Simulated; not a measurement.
# In4As4Sr2, PBE: a self-consistent calculation at fixed positions

Program: an electronic-structure code (development build), plane waves with its own PAW datasets. The cell is a known structure type with other elements put in, then strained and with its atoms displaced. It was generated, and needn't be a real material.

## Input

Lengths are in Å, energies in eV and positions fractional. Keys for the starting density, mixing and convergence are left out.

```yaml
crystal:
  lattice:
    - [4.288142, -0.014455, 0.062802]
    - [-2.15659, 3.660554, 0.018515]
    - [0.268366, 0.2463, 17.989532]
  atoms:
    - { symbol: In, position: [0.304975, 0.616448, 0.155969] }
    - { symbol: In, position: [0.62819, 0.380961, 0.667297] }
    - { symbol: In, position: [0.293849, 0.687026, 0.332439] }
    - { symbol: In, position: [0.645068, 0.286649, 0.821835] }
    - { symbol: As, position: [0.377957, 0.728076, 0.609223] }
    - { symbol: As, position: [0.609632, 0.280018, 0.102741] }
    - { symbol: As, position: [0.375124, 0.66018, 0.893743] }
    - { symbol: As, position: [0.662832, 0.335923, 0.386284] }
    - { symbol: Sr, position: [0.065964, 0.051769, 0.004634] }
    - { symbol: Sr, position: [0.005744, 0.969045, 0.495117] }
kpoints:
  mp_grid: { grid: [5, 5, 1], shift: [0.5, 0.5, 0.5] }
magnetization:
  spin_polarized: false
scf:
  occupations: { method: fermi_dirac }
  lower_state_search: "off"
hamiltonian:
  pseudopotentials: { kind: paw }
  xc: pbe
basis:
  ecutwfc: 420
```

## Result

- Free energy: -48908.8730 eV per cell, -4890.8873 eV per atom (its zero depends on the PAW datasets)
- Energy extrapolated to zero smearing: -48908.8701 eV per cell
- Valence electrons: 132
- k-points at the start of the run: 13
- Spin: not polarised

Electrons near each atom are the smooth valence density's integral over a sphere (radii in Å: In 1.40, As 1.40, Sr 1.40). The spheres may overlap, only waves up to 11 Å⁻¹ are summed, and the values aren't ionic charges.

| Atom | Electrons |
|---|---|
| In 1 | 11.51 |
| In 2 | 11.54 |
| In 3 | 11.51 |
| In 4 | 11.44 |
| As 5 | 14.20 |
| As 6 | 14.27 |
| As 7 | 14.11 |
| As 8 | 14.23 |
| Sr 9 | 8.14 |
| Sr 10 | 8.07 |

Long-wave Fourier components of the smooth valence density, as the integral over the cell of the density times exp(-iG·r), in electrons:

| h k l | d, Å | Re | Im |
|---|---|---|---|
| 0 0 1 | 17.979 | 0.85 | 0.24 |
| 0 0 2 | 8.989 | 5.54 | -1.34 |
| 0 0 3 | 5.993 | 3.62 | -5.58 |
| 0 0 4 | 4.495 | -50.1 | -4.88 |
| 1 -1 0 | 3.709 | -24.6 | -3.58 |
| 1 0 0 | 3.685 | -37.1 | -4.90 |
| 0 1 0 | 3.652 | -23.2 | -1.33 |
| 1 -1 1 | 3.641 | 1.99 | 9.67 |
| 1 0 1 | 3.638 | -8.11 | -11.3 |
| 1 -1 -1 | 3.624 | 2.20 | 0.70 |
| 0 1 1 | 3.599 | -2.17 | -6.09 |
| 0 0 5 | 3.596 | -1.90 | 1.48 |
| 1 0 -1 | 3.582 | 2.55 | 2.42 |
| 0 1 -1 | 3.560 | 0.83 | -8.02 |

This state isn't known to be the ground state.
